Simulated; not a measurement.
# Cd2PdNi5N2, PBE: a self-consistent calculation at fixed positions

Program: an electronic-structure code (development build), plane waves with its own PAW datasets. The cell is a crystal's, with a point defect. It was generated, and needn't be a real material.

## Input

Lengths are in Å, energies in eV and positions fractional. Keys for the starting density, mixing and convergence are left out.

```yaml
crystal:
  lattice:
    - [3.961652, -0.010042, -3.963834]
    - [-0.013415, 3.952367, -0.003373]
    - [3.972, -0.016788, 3.974182]
  atoms:
    - { symbol: Cd, position: [0.002946, 0.002054, 0.995263] }
    - { symbol: Cd, position: [0.504622, 0.001578, 0.496311] }
    - { symbol: Pd, position: [0.249079, 0.502615, 0.745673] }
    - { symbol: Ni, position: [0.751416, 0.499175, 0.239282] }
    - { symbol: Ni, position: [0.004394, 0.990528, 0.50444] }
    - { symbol: Ni, position: [0.507295, 0.998814, 0.996265] }
    - { symbol: Ni, position: [0.252077, 0.50432, 0.248965] }
    - { symbol: Ni, position: [0.754657, 0.48777, 0.75132] }
    - { symbol: "N", position: [0.98914, 0.508572, 0.499129] }
    - { symbol: "N", position: [0.499059, 0.493731, 0.0044] }
kpoints:
  mp_grid: { grid: [3, 5, 3], shift: [0.0, 0.5, 0.0] }
magnetization:
  spin_polarized: false
scf:
  occupations: { method: fermi_dirac }
  lower_state_search: "off"
hamiltonian:
  pseudopotentials: { kind: paw }
  xc: pbe
basis:
  ecutwfc: 420
```

## Result

- Free energy: -53448.4050 eV per cell, -5344.8405 eV per atom (its zero depends on the PAW datasets)
- Energy extrapolated to zero smearing: -53448.2755 eV per cell
- Valence electrons: 158
- k-points at the start of the run: 23
- Spin: not polarised

Electrons near each atom are the smooth valence density's integral over a sphere (radii in Å: Cd 1.40, Pd 1.40, Ni 1.38, N 1.02). The spheres may overlap, only waves up to 11 Å⁻¹ are summed, and the values aren't ionic charges.

| Atom | Electrons |
|---|---|
| Cd 1 | 18.87 |
| Cd 2 | 18.84 |
| Pd 3 | 17.65 |
| Ni 4 | 17.83 |
| Ni 5 | 17.81 |
| Ni 6 | 17.80 |
| Ni 7 | 17.75 |
| Ni 8 | 17.82 |
| N 9 | 4.96 |
| N 10 | 4.96 |

Long-wave Fourier components of the smooth valence density, as its integral over the cell times exp(-iG·r), in electrons:

| h k l | d, Å | Re | Im |
|---|---|---|---|
| 0 0 1 | 5.619 | 0.92 | 0.11 |
| 1 0 0 | 5.604 | 0.51 | 1.50 |
| 1 0 -1 | 3.969 | -5.42 | -0.07 |
| 1 0 1 | 3.967 | -8.07 | 3.09 |
| 0 1 0 | 3.952 | -5.44 | 0.11 |
| 0 1 -1 | 3.242 | -1.97 | -3.86 |
| 1 -1 0 | 3.235 | -2.18 | -2.55 |
| 1 1 0 | 3.224 | 1.32 | -0.58 |
| 0 1 1 | 3.224 | 0.37 | 1.62 |
| 0 0 2 | 2.809 | 7.71 | -1.24 |
| 1 -1 1 | 2.809 | 7.64 | 0.01 |
| 1 1 -1 | 2.803 | 3.27 | -2.76 |
| 2 0 0 | 2.802 | 7.52 | -1.44 |
| 1 -1 -1 | 2.798 | 3.31 | 1.23 |

This state isn't known to be the ground state.
